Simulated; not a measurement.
# Rh4Er2C4, r2SCAN: a self-consistent calculation at fixed positions

Program: an electronic-structure code (development build), plane waves with its own PAW datasets. The cell is disordered. It was generated, and needn't be a real material.

## Input

Lengths are in Å, energies in eV and positions fractional. Keys for the starting density, mixing and convergence are left out.

```yaml
crystal:
  lattice:
    - [4.385338, -0.996857, -0.350905]
    - [0.477635, 5.760717, -0.323959]
    - [0.004387, 0.301686, 5.035916]
  atoms:
    - { symbol: Rh, position: [0.602494, 0.615104, 0.857046] }
    - { symbol: Rh, position: [0.558037, 0.472772, 0.326073] }
    - { symbol: Rh, position: [0.330388, 0.806862, 0.493938] }
    - { symbol: Rh, position: [0.089246, 0.576321, 0.101473] }
    - { symbol: Er, position: [0.066153, 0.368992, 0.60914] }
    - { symbol: Er, position: [0.142007, 0.102927, 0.113368] }
    - { symbol: C, position: [0.578329, 0.136166, 0.469469] }
    - { symbol: C, position: [0.803284, 0.796198, 0.26537] }
    - { symbol: C, position: [0.49564, 0.959858, 0.861167] }
    - { symbol: C, position: [0.663219, 0.233931, 0.051846] }
kpoints:
  mp_grid: { grid: [4, 3, 4], shift: [0.5, 0.5, 0.0] }
magnetization:
  spin_polarized: false
scf:
  occupations: { method: gaussian, width: 0.1166 }
  lower_state_search: standard
hamiltonian:
  pseudopotentials: { kind: paw }
  xc: r2scan
basis:
  ecutwfc: 500
```

## Result

- Free energy: -50851.2950 eV per cell, -5085.1295 eV per atom (its zero depends on the PAW datasets)
- Energy extrapolated to zero smearing: -50851.1952 eV per cell
- Valence electrons: 128
- k-points at the start of the run: 24
- Spin: not polarised

Electrons near each atom are the smooth valence density's integral over a sphere (radii in Å: Rh 1.40, Er 1.40, C 1.06). The spheres may overlap, only waves up to 11 Å⁻¹ are summed, and the values aren't ionic charges.

| Atom | Electrons |
|---|---|
| Rh 1 | 16.62 |
| Rh 2 | 17.05 |
| Rh 3 | 16.75 |
| Rh 4 | 16.76 |
| Er 5 | 20.33 |
| Er 6 | 20.44 |
| C 7 | 3.56 |
| C 8 | 3.55 |
| C 9 | 3.56 |
| C 10 | 3.61 |

Long-wave Fourier components of the smooth valence density, as its integral over the cell times exp(-iG·r), in electrons:

| h k l | d, Å | Re | Im |
|---|---|---|---|
| 0 1 0 | 5.736 | -24.5 | 0.52 |
| 0 0 1 | 5.024 | 0.92 | -13.4 |
| 1 0 0 | 4.451 | 2.36 | -20.2 |
| 0 1 -1 | 3.796 | 7.90 | 5.48 |
| 1 -1 0 | 3.773 | 3.90 | 7.46 |
| 0 1 1 | 3.764 | 2.78 | -4.45 |
| 1 0 -1 | 3.492 | 15.3 | 6.78 |
| 1 1 0 | 3.306 | -1.28 | -28.9 |
| 1 0 1 | 3.192 | 1.73 | 1.13 |
| 1 -1 -1 | 3.125 | 35.0 | -2.78 |
| 1 -1 1 | 2.919 | 0.39 | -18.8 |
| 0 2 0 | 2.868 | 9.63 | -8.10 |
| 1 1 -1 | 2.858 | -10.9 | 15.0 |
| 1 1 1 | 2.675 | 4.69 | -10.9 |

This state isn't known to be the ground state.
